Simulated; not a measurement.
# B2Yb, PBEsol: a self-consistent calculation at fixed positions

Program: an electronic-structure code (development build), plane waves with its own PAW datasets. The cell is a crystal's, with a point defect. It was generated, and needn't be a real material.

## Input

Lengths are in Å, energies in eV and positions fractional. Keys for the starting density, mixing and convergence are left out.

```yaml
crystal:
  lattice:
    - [3.539917, 0.016977, -0.021287]
    - [0.016977, 3.452215, -0.010082]
    - [-0.021287, -0.010082, 3.521431]
  atoms:
    - { symbol: B, position: [0.508785, 0.958538, 0.43676] }
    - { symbol: B, position: [0.439325, 0.526231, 0.974976] }
    - { symbol: Yb, position: [0.994043, 0.973241, 0.990413] }
kpoints:
  mp_grid: { grid: [5, 5, 5], shift: [0.5, 0.0, 0.5] }
magnetization:
  spin_polarized: false
scf:
  occupations: { method: fermi_dirac }
  lower_state_search: "off"
hamiltonian:
  pseudopotentials: { kind: paw }
  xc: pbesol
basis:
  ecutwfc: 420
```

## Result

- Free energy: -13978.1732 eV per cell, -4659.3911 eV per atom (its zero depends on the PAW datasets)
- Energy extrapolated to zero smearing: -13978.1130 eV per cell
- Valence electrons: 30
- k-points at the start of the run: 63
- Spin: not polarised

Electrons near each atom are the smooth valence density's integral over a sphere (radii in Å: B 1.15, Yb 1.40). The spheres may overlap, only waves up to 11 Å⁻¹ are summed, and the values aren't ionic charges.

| Atom | Electrons |
|---|---|
| B 1 | 2.47 |
| B 2 | 2.54 |
| Yb 3 | 22.49 |

Long-wave Fourier components of the smooth valence density, as its integral over the cell times exp(-iG·r), in electrons:

| h k l | d, Å | Re | Im |
|---|---|---|---|
| 1 0 0 | 3.540 | 14.7 | 0.10 |
| 0 0 1 | 3.521 | 18.0 | 0.68 |
| 0 1 0 | 3.452 | 17.5 | 3.69 |
| 1 0 -1 | 2.511 | 14.4 | -1.02 |
| 1 1 0 | 2.483 | 14.0 | 3.00 |
| 1 0 1 | 2.482 | 14.3 | 1.19 |
| 0 1 -1 | 2.472 | 12.6 | 1.98 |
| 1 -1 0 | 2.459 | 14.0 | -1.06 |
| 0 1 1 | 2.458 | 12.4 | 2.73 |
| 1 1 -1 | 2.042 | 12.8 | 1.67 |
| 1 -1 -1 | 2.020 | 12.4 | -2.33 |
| 1 1 1 | 2.018 | 12.2 | 3.51 |
| 1 -1 1 | 2.012 | 12.5 | -0.46 |
| 2 0 0 | 1.770 | 10.4 | 0.88 |

This state isn't known to be the ground state.
